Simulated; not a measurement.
# OsZnBa2O6, r2SCAN: a self-consistent calculation at fixed positions

Program: an electronic-structure code (development build), plane waves with its own PAW datasets. The cell is a known structure type with other elements put in, at an estimated volume. It was generated, and needn't be a real material.

## Input

Lengths are in Å, energies in eV and positions fractional. Keys for the starting density, mixing and convergence are left out.

```yaml
crystal:
  lattice:
    - [0.0, 4.05860959, 4.05860959]
    - [4.05860959, 0.0, 4.05860959]
    - [4.05860959, 4.05860959, 0.0]
  atoms:
    - { symbol: Os, position: [0.0, 0.0, 0.0], spin: 2.0 }
    - { symbol: Zn, position: [0.5, 0.5, 0.5] }
    - { symbol: Ba, position: [0.25, 0.25, 0.25] }
    - { symbol: Ba, position: [0.75, 0.75, 0.75] }
    - { symbol: O, position: [0.761173187, 0.238826813, 0.238826813] }
    - { symbol: O, position: [0.238826813, 0.761173187, 0.761173187] }
    - { symbol: O, position: [0.238826813, 0.761173187, 0.238826813] }
    - { symbol: O, position: [0.761173187, 0.238826813, 0.761173187] }
    - { symbol: O, position: [0.238826813, 0.238826813, 0.761173187] }
    - { symbol: O, position: [0.761173187, 0.761173187, 0.238826813] }
kpoints:
  mp_grid: { grid: [4, 4, 4], shift: [0.0, 0.0, 0.0] }
magnetization:
  spin_polarized: true
scf:
  occupations: { method: gaussian, width: 0.0103 }
hamiltonian:
  pseudopotentials: { kind: paw }
  xc: r2scan
basis:
  ecutwfc: 500
```

## Result

- Free energy: -30069.5988 eV per cell, -3006.9599 eV per atom (its zero depends on the PAW datasets)
- Energy extrapolated to zero smearing: -30069.5983 eV per cell
- Valence electrons: 84
- k-points at the start of the run: 8
- Spin: collinear
- Total spin moment of the cell: about 2.0 μB

Electrons near each atom are the smooth valence density's integral over a sphere (radii in Å: Os 1.40, Zn 1.40, Ba 1.40, O 0.95). The spheres may overlap, only waves up to 11 Å⁻¹ are summed, and the values aren't ionic charges. The spin moments are the program's own, from other spheres that don't overlap.

| Atom | Electrons | Spin moment, μB |
|---|---|---|
| Os 1 | 15.65 | 0.90 |
| Zn 2 | 11.38 | 0.01 |
| Ba 3 | 7.40 | 0.01 |
| Ba 4 | 7.40 | 0.01 |
| O 5 | 5.74 | 0.08 |
| O 6 | 5.74 | 0.08 |
| O 7 | 5.74 | 0.08 |
| O 8 | 5.74 | 0.08 |
| O 9 | 5.74 | 0.08 |
| O 10 | 5.74 | 0.08 |

Long-wave Fourier components of the smooth valence density, as its integral over the cell times exp(-iG·r), in electrons:

| h k l | d, Å | Re | Im |
|---|---|---|---|
| 0 0 1 | 4.686 | 4.35 | 0.00 |
| 0 1 0 | 4.686 | 4.35 | 0.00 |
| 1 0 0 | 4.686 | 4.35 | 0.00 |
| 1 1 1 | 4.686 | 4.35 | 0.00 |
| 0 1 1 | 4.059 | 20.6 | 0.00 |
| 1 0 1 | 4.059 | 20.6 | 0.00 |
| 1 1 0 | 4.059 | 20.6 | 0.00 |
| 0 1 -1 | 2.870 | 14.2 | 0.00 |
| 1 0 -1 | 2.870 | 14.2 | 0.00 |
| 1 1 2 | 2.870 | 14.2 | 0.00 |
| 1 -1 0 | 2.870 | 14.2 | 0.00 |
| 1 2 1 | 2.870 | 14.2 | 0.00 |
| 2 1 1 | 2.870 | 14.2 | 0.00 |
| 0 1 2 | 2.447 | -1.03 | 0.00 |

This state isn't known to be the ground state.
